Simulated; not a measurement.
# Ba8Cl16, BLYP: a self-consistent calculation at fixed positions

Program: an electronic-structure code (development build), plane waves with its own PAW datasets. The cell is strained, with displaced atoms. It was generated, and needn't be a real material.

## Input

Lengths are in Å, energies in eV and positions fractional. Keys for the starting density, mixing and convergence are left out.

```yaml
crystal:
  lattice:
    - [8.057513, -0.071116, -0.06029]
    - [-0.08499, 9.564012, 0.046642]
    - [-0.072412, 0.046875, 9.468809]
  atoms:
    - { symbol: Ba, position: [0.246251, 0.118251, 0.115232] }
    - { symbol: Ba, position: [0.277567, 0.112112, 0.631023] }
    - { symbol: Ba, position: [0.760555, 0.857987, 0.375072] }
    - { symbol: Ba, position: [0.74938, 0.881611, 0.885839] }
    - { symbol: Ba, position: [0.757087, 0.387256, 0.11074] }
    - { symbol: Ba, position: [0.744081, 0.377617, 0.628064] }
    - { symbol: Ba, position: [0.246038, 0.617332, 0.361085] }
    - { symbol: Ba, position: [0.25178, 0.613926, 0.872497] }
    - { symbol: Cl, position: [0.363407, 0.422144, 0.123558] }
    - { symbol: Cl, position: [0.360364, 0.415314, 0.625304] }
    - { symbol: Cl, position: [0.649342, 0.55224, 0.376742] }
    - { symbol: Cl, position: [0.65697, 0.56883, 0.878396] }
    - { symbol: Cl, position: [0.839822, 0.046465, 0.102318] }
    - { symbol: Cl, position: [0.863766, 0.067935, 0.631267] }
    - { symbol: Cl, position: [0.137584, 0.926934, 0.375835] }
    - { symbol: Cl, position: [0.137415, 0.936702, 0.877416] }
    - { symbol: Cl, position: [0.026915, 0.333608, 0.376627] }
    - { symbol: Cl, position: [0.016319, 0.323434, 0.876401] }
    - { symbol: Cl, position: [0.964692, 0.690341, 0.109644] }
    - { symbol: Cl, position: [0.97314, 0.683496, 0.631703] }
    - { symbol: Cl, position: [0.516127, 0.181981, 0.361706] }
    - { symbol: Cl, position: [0.52971, 0.1778, 0.873483] }
    - { symbol: Cl, position: [0.467794, 0.827002, 0.134054] }
    - { symbol: Cl, position: [0.466707, 0.833194, 0.631891] }
kpoints:
  mp_grid: { grid: [3, 2, 2], shift: [0.0, 0.5, 0.5] }
magnetization:
  spin_polarized: false
scf:
  occupations: { method: fermi_dirac }
  lower_state_search: "off"
hamiltonian:
  pseudopotentials: { kind: paw }
  xc: blyp
basis:
  ecutwfc: 420
```

## Result

- Free energy: -65162.3308 eV per cell, -2715.0971 eV per atom (its zero depends on the PAW datasets)
- Energy extrapolated to zero smearing: -65162.3308 eV per cell
- Valence electrons: 192
- k-points at the start of the run: 6
- Spin: not polarised

Electrons near each atom are the smooth valence density's integral over a sphere (radii in Å: Ba 1.40, Cl 1.28). The spheres may overlap, only waves up to 11 Å⁻¹ are summed, and the values aren't ionic charges.

| Atom | Electrons |
|---|---|
| Ba 1 | 7.31 |
| Ba 2 | 7.32 |
| Ba 3 | 7.30 |
| Ba 4 | 7.37 |
| Ba 5 | 7.32 |
| Ba 6 | 7.31 |
| Ba 7 | 7.29 |
| Ba 8 | 7.29 |
| Cl 9 | 6.27 |
| Cl 10 | 6.27 |
| Cl 11 | 6.27 |
| Cl 12 | 6.28 |
| Cl 13 | 6.30 |
| Cl 14 | 6.24 |
| Cl 15 | 6.26 |
| Cl 16 | 6.28 |
| Cl 17 | 6.21 |
| Cl 18 | 6.22 |
| Cl 19 | 6.23 |
| Cl 20 | 6.21 |
| Cl 21 | 6.21 |
| Cl 22 | 6.23 |
| Cl 23 | 6.22 |
| Cl 24 | 6.22 |

Long-wave Fourier components of the smooth valence density, as the integral over the cell of the density times exp(-iG·r), in electrons:

| h k l | d, Å | Re | Im |
|---|---|---|---|
| 0 1 0 | 9.563 | 0.36 | 0.40 |
| 0 0 1 | 9.468 | 3.92 | 1.62 |
| 1 0 0 | 8.056 | -0.13 | 1.38 |
| 0 1 1 | 6.761 | 3.67 | 1.91 |
| 0 1 -1 | 6.696 | -0.79 | -1.44 |
| 1 -1 0 | 6.215 | 7.05 | -5.77 |
| 1 0 -1 | 6.181 | 2.18 | 1.82 |
| 1 1 0 | 6.108 | 3.80 | 2.10 |
| 1 0 1 | 6.090 | 0.17 | 2.48 |
| 1 -1 -1 | 5.239 | 0.59 | 3.36 |
| 1 -1 1 | 5.154 | 0.89 | 0.41 |
| 1 1 -1 | 5.145 | -0.43 | -0.39 |
| 1 1 1 | 5.121 | 0.83 | 1.39 |
| 0 2 0 | 4.781 | 5.87 | 5.12 |

This state isn't known to be the ground state.
